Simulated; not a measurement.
# Pt4Si4Gd2, PBE +U: a self-consistent calculation at fixed positions

Program: an electronic-structure code (development build), plane waves with its own PAW datasets. The cell is strained, with displaced atoms. It was generated, and needn't be a real material.

## Input

Lengths are in Å, energies in eV and positions fractional. Keys for the starting density, mixing and convergence are left out.

```yaml
crystal:
  lattice:
    - [4.126922, -0.121942, 0.021513]
    - [-0.121942, 4.182794, 0.050453]
    - [0.050468, 0.11836, 9.983424]
  atoms:
    - { symbol: Pt, position: [0.97307, 0.988448, 0.997024], spin: 0.0 }
    - { symbol: Pt, position: [0.493429, 0.492493, 0.007527], spin: 0.0 }
    - { symbol: Si, position: [0.985307, 0.019746, 0.50101], spin: 0.0 }
    - { symbol: Si, position: [0.532937, 0.479151, 0.497718], spin: 0.0 }
    - { symbol: Pt, position: [0.994199, 0.533028, 0.374322], spin: 0.0 }
    - { symbol: Pt, position: [0.486549, 0.019982, 0.630299], spin: 0.0 }
    - { symbol: Si, position: [0.980386, 0.477602, 0.121876], spin: 0.0 }
    - { symbol: Si, position: [0.510718, 0.014498, 0.877321], spin: 0.0 }
    - { symbol: Gd, position: [0.006308, 0.519261, 0.748691], spin: 7.0 }
    - { symbol: Gd, position: [0.513934, 0.970361, 0.254463], spin: -7.0 }
kpoints:
  mp_grid: { grid: [5, 4, 2], shift: [0.5, 0.0, 0.5] }
magnetization:
  spin_polarized: true
scf:
  occupations: { method: methfessel_paxton, width: 0.0121 }
hamiltonian:
  pseudopotentials: { kind: paw }
  xc: pbe
  hubbard:
    projectors: all-electron-ortho-atomic
    sites: [{ species: Gd, l: f, u_eff: 3.39 }]
basis:
  ecutwfc: 420
```

## Result

- Free energy: -71309.3420 eV per cell, -7130.9342 eV per atom (its zero depends on the PAW datasets)
- Energy extrapolated to zero smearing: -71309.3421 eV per cell
- Valence electrons: 124
- k-points at the start of the run: 20
- Spin: collinear
- Total spin moment of the cell: about -0.1 μB

Electrons near each atom are the smooth valence density's integral over a sphere (radii in Å: Pt 1.40, Si 1.40, Gd 1.40). The spheres may overlap, only waves up to 11 Å⁻¹ are summed, and the values aren't ionic charges. The spin moments are the program's own, from other spheres that don't overlap.

| Atom | Electrons | Spin moment, μB |
|---|---|---|
| Pt 1 | 17.34 | -0.03 |
| Pt 2 | 17.33 | -0.03 |
| Si 3 | 3.78 | 0.00 |
| Si 4 | 3.90 | 0.00 |
| Pt 5 | 17.41 | 0.01 |
| Pt 6 | 17.37 | -0.01 |
| Si 7 | 3.98 | 0.01 |
| Si 8 | 3.98 | -0.01 |
| Gd 9 | 15.69 | 7.05 |
| Gd 10 | 15.71 | -7.05 |

Long-wave Fourier components of the smooth valence density, as its integral over the cell times exp(-iG·r), in electrons:

| h k l | d, Å | Re | Im |
|---|---|---|---|
| 0 0 1 | 9.981 | 7.84 | -0.15 |
| 0 0 2 | 4.990 | 5.07 | -0.21 |
| 0 1 0 | 4.176 | 0.05 | 4.47 |
| 1 0 0 | 4.121 | -0.09 | 2.72 |
| 0 1 1 | 3.887 | 3.76 | -2.89 |
| 1 0 1 | 3.825 | 2.51 | 6.11 |
| 0 1 -1 | 3.820 | -3.92 | 2.15 |
| 1 0 -1 | 3.794 | -2.99 | -2.55 |
| 0 0 3 | 3.327 | 37.8 | -1.87 |
| 0 1 2 | 3.242 | -4.67 | -21.4 |
| 1 0 2 | 3.196 | -0.97 | 22.5 |
| 0 1 -2 | 3.165 | 3.52 | 14.4 |
| 1 0 -2 | 3.160 | 2.04 | -19.5 |
| 1 -1 0 | 3.024 | -19.9 | -2.12 |

This state isn't known to be the ground state.
